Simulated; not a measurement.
# ScPd, a composed functional: a self-consistent calculation at fixed positions

Program: an electronic-structure code (development build), plane waves with its own PAW datasets. The cell is a crystal's, with a point defect. It was generated, and needn't be a real material.

## Input

Lengths are in Å, energies in eV and positions fractional. Keys for the starting density, mixing and convergence are left out.

```yaml
crystal:
  lattice:
    - [3.357152, 0.022128, -0.028759]
    - [0.022128, 3.338387, -0.064213]
    - [-0.028759, -0.064213, 3.264407]
  atoms:
    - { symbol: Sc, position: [0.022047, 0.990258, 0.992428] }
    - { symbol: Pd, position: [0.500229, 0.506327, 0.514523] }
kpoints:
  mp_grid: { grid: [3, 3, 3], shift: [0, 0, 0] }
magnetization:
  spin_polarized: false
scf:
  occupations: { method: fermi_dirac, width: 0.0199 }
hamiltonian:
  pseudopotentials: { kind: paw }
  xc:
    exchange: pbe
    correlation: pbe
    exx: { coeff: 0.409, omega: 0.284 }
basis:
  ecutwfc: 420
```

## Result

The hybrid ran on the mesh above. Its free energy and density were then corrected to a 5×5×6 mesh, by adding the change that a PBE run showed between the two meshes.

- Free energy: -9115.1304 eV per cell, -4557.5652 eV per atom (its zero depends on the PAW datasets)
- Valence electrons: 29
- k-points at the start of the run: 14
- Spin: not polarised

Electrons near each atom are the smooth valence density's integral over a sphere (radii in Å: Sc 1.40, Pd 1.40). The spheres may overlap, only waves up to 11 Å⁻¹ are summed, and the values aren't ionic charges.

| Atom | Electrons |
|---|---|
| Sc 1 | 9.41 |
| Pd 2 | 17.45 |

Long-wave Fourier components of the smooth valence density, as its integral over the cell times exp(-iG·r), in electrons:

| h k l | d, Å | Re | Im |
|---|---|---|---|
| 1 0 0 | 3.357 | -6.02 | -0.93 |
| 0 1 0 | 3.336 | -5.93 | 0.93 |
| 0 0 1 | 3.262 | -5.83 | 1.47 |
| 1 1 0 | 2.381 | 14.2 | -0.76 |
| 0 1 -1 | 2.379 | 14.2 | 0.55 |
| 1 0 -1 | 2.360 | 14.0 | -0.08 |
| 1 -1 0 | 2.351 | 13.9 | -0.61 |
| 1 0 1 | 2.320 | 13.8 | -1.28 |
| 0 1 1 | 2.289 | 13.5 | -0.65 |
| 1 1 -1 | 1.961 | -3.17 | -0.85 |
| 1 -1 1 | 1.922 | -3.08 | -0.21 |
| 1 -1 -1 | 1.894 | -3.02 | -1.77 |
| 1 1 1 | 1.888 | -2.89 | 0.77 |
| 2 0 0 | 1.678 | 8.34 | -0.84 |

This state isn't known to be the ground state.
